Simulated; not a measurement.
# Ge2ILi4, PBEsol: a self-consistent calculation at fixed positions

Program: an electronic-structure code (development build), plane waves with its own PAW datasets. The cell is a known structure type with other elements put in, then strained and with its atoms displaced. It was generated, and needn't be a real material.

## Input

Lengths are in Å, energies in eV and positions fractional. Keys for the starting density, mixing and convergence are left out.

```yaml
crystal:
  lattice:
    - [4.948825, -0.071673, -0.033393]
    - [-2.536483, 4.218273, 0.053318]
    - [-2.540821, 1.487877, 6.554917]
  atoms:
    - { symbol: Ge, position: [0.371952, 0.622611, 0.214563] }
    - { symbol: Ge, position: [0.269314, 0.764843, 0.788541] }
    - { symbol: I, position: [0.123861, 0.876693, 0.383275] }
    - { symbol: Li, position: [0.807273, 0.147519, 0.51887] }
    - { symbol: Li, position: [0.657529, 0.287264, 0.054581] }
    - { symbol: Li, position: [0.976056, 0.044303, 0.005811] }
    - { symbol: Li, position: [0.538633, 0.462694, 0.635546] }
kpoints:
  mp_grid: { grid: [5, 5, 3], shift: [0.5, 0.5, 0.5] }
magnetization:
  spin_polarized: false
scf:
  occupations: { method: fermi_dirac }
  lower_state_search: "off"
hamiltonian:
  pseudopotentials: { kind: paw }
  xc: pbesol
basis:
  ecutwfc: 420
```

## Result

- Free energy: -16751.3888 eV per cell, -2393.0555 eV per atom (its zero depends on the PAW datasets)
- Energy extrapolated to zero smearing: -16751.3403 eV per cell
- Valence electrons: 57
- k-points at the start of the run: 38
- Spin: not polarised

Electrons near each atom are the smooth valence density's integral over a sphere (radii in Å: Ge 1.40, I 1.40, Li 1.40). The spheres may overlap, only waves up to 11 Å⁻¹ are summed, and the values aren't ionic charges.

| Atom | Electrons |
|---|---|
| Ge 1 | 12.79 |
| Ge 2 | 12.79 |
| I 3 | 15.19 |
| Li 4 | 2.53 |
| Li 5 | 2.56 |
| Li 6 | 2.72 |
| Li 7 | 2.57 |

Long-wave Fourier components of the smooth valence density, as its integral over the cell times exp(-iG·r), in electrons:

| h k l | d, Å | Re | Im |
|---|---|---|---|
| 0 0 1 | 6.525 | -4.40 | -8.73 |
| 1 -1 -1 | 4.230 | -4.83 | 19.7 |
| 1 0 0 | 4.108 | -0.64 | -23.4 |
| 0 1 0 | 4.074 | 2.68 | 22.8 |
| 1 -1 0 | 3.917 | -9.63 | -0.66 |
| 0 1 1 | 3.869 | -3.84 | -0.91 |
| 1 0 -1 | 3.867 | -3.93 | 2.42 |
| 1 -1 -2 | 3.269 | -5.11 | -3.89 |
| 0 0 2 | 3.262 | -12.1 | 7.51 |
| 1 0 1 | 3.185 | -8.30 | 0.80 |
| 0 1 -1 | 3.152 | -7.33 | -3.68 |
| 0 1 2 | 2.883 | -1.55 | -4.89 |
| 1 -1 1 | 2.869 | 0.43 | 0.13 |
| 1 0 -2 | 2.869 | -0.60 | 5.48 |

This state isn't known to be the ground state.
